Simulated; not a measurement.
# Y2Mn2O6, PBE +U: a self-consistent calculation at fixed positions

Program: an electronic-structure code (development build), plane waves with its own PAW datasets. The cell is strained, with displaced atoms. It was generated, and needn't be a real material.

## Input

Lengths are in Å, energies in eV and positions fractional. Keys for the starting density, mixing and convergence are left out.

```yaml
crystal:
  lattice:
    - [1.828851, 3.264764, -0.002444]
    - [-3.63861, -0.011028, 0.016985]
    - [-0.053124, 0.021844, 11.317359]
  atoms:
    - { symbol: "Y", position: [0.007553, 0.99724, 0.002699] }
    - { symbol: "Y", position: [0.000739, 0.998476, 0.500635] }
    - { symbol: Mn, position: [0.66145, 0.338667, 0.246513], spin: 4.5 }
    - { symbol: Mn, position: [0.328533, 0.66234, 0.747925], spin: -4.5 }
    - { symbol: O, position: [0.006474, 0.005226, 0.248641] }
    - { symbol: O, position: [0.004582, 0.00957, 0.746784] }
    - { symbol: O, position: [0.665499, 0.333178, 0.086726] }
    - { symbol: O, position: [0.322254, 0.665473, 0.587636] }
    - { symbol: O, position: [0.65831, 0.338819, 0.415255] }
    - { symbol: O, position: [0.327174, 0.664532, 0.909834] }
kpoints:
  mp_grid: { grid: [6, 6, 2], shift: [0.5, 0.0, 0.0] }
magnetization:
  spin_polarized: true
scf:
  occupations: { method: fermi_dirac }
hamiltonian:
  pseudopotentials: { kind: paw }
  xc: pbe
  hubbard:
    projectors: all-electron-ortho-atomic
    sites: [{ species: Mn, l: d, u_eff: 4.79 }]
    double_counting: amf
basis:
  ecutwfc: 420
```

## Result

- Free energy: -18915.0840 eV per cell, -1891.5084 eV per atom (its zero depends on the PAW datasets)
- Energy extrapolated to zero smearing: -18915.0838 eV per cell
- Valence electrons: 88
- k-points at the start of the run: 36
- Spin: collinear
- Total spin moment of the cell: about 0.0 μB

Electrons near each atom are the smooth valence density's integral over a sphere (radii in Å: Y 1.40, Mn 1.40, O 0.95). The spheres may overlap, only waves up to 11 Å⁻¹ are summed, and the values aren't ionic charges. The spin moments are the program's own, from other spheres that don't overlap.

| Atom | Electrons | Spin moment, μB |
|---|---|---|
| Y 1 | 8.85 | 0.00 |
| Y 2 | 8.87 | 0.00 |
| Mn 3 | 14.81 | 0.00 |
| Mn 4 | 14.96 | 0.00 |
| O 5 | 5.60 | 0.00 |
| O 6 | 5.61 | 0.00 |
| O 7 | 5.78 | -0.03 |
| O 8 | 5.78 | -0.03 |
| O 9 | 5.74 | 0.02 |
| O 10 | 5.75 | 0.02 |

Long-wave Fourier components of the smooth valence density, as its integral over the cell times exp(-iG·r), in electrons:

| h k l | d, Å | Re | Im |
|---|---|---|---|
| 0 0 1 | 11.317 | -0.05 | 0.09 |
| 0 0 2 | 5.659 | -10.2 | -1.55 |
| 0 0 3 | 3.772 | -0.58 | -0.31 |
| 1 0 0 | 3.259 | 0.95 | -1.37 |
| 1 -1 0 | 3.185 | 1.24 | -1.10 |
| 0 1 0 | 3.169 | -0.19 | -0.22 |
| 1 0 1 | 3.135 | 26.6 | 1.02 |
| 1 0 -1 | 3.129 | -26.6 | -0.54 |
| 1 -1 -1 | 3.071 | 26.6 | 0.79 |
| 1 -1 1 | 3.061 | -27.0 | -1.54 |
| 0 1 1 | 3.060 | -25.7 | -0.43 |
| 0 1 -1 | 3.044 | 25.7 | -0.28 |
| 0 0 4 | 2.829 | 27.9 | 1.41 |
| 1 0 2 | 2.829 | 7.31 | 0.08 |

This state isn't known to be the ground state.
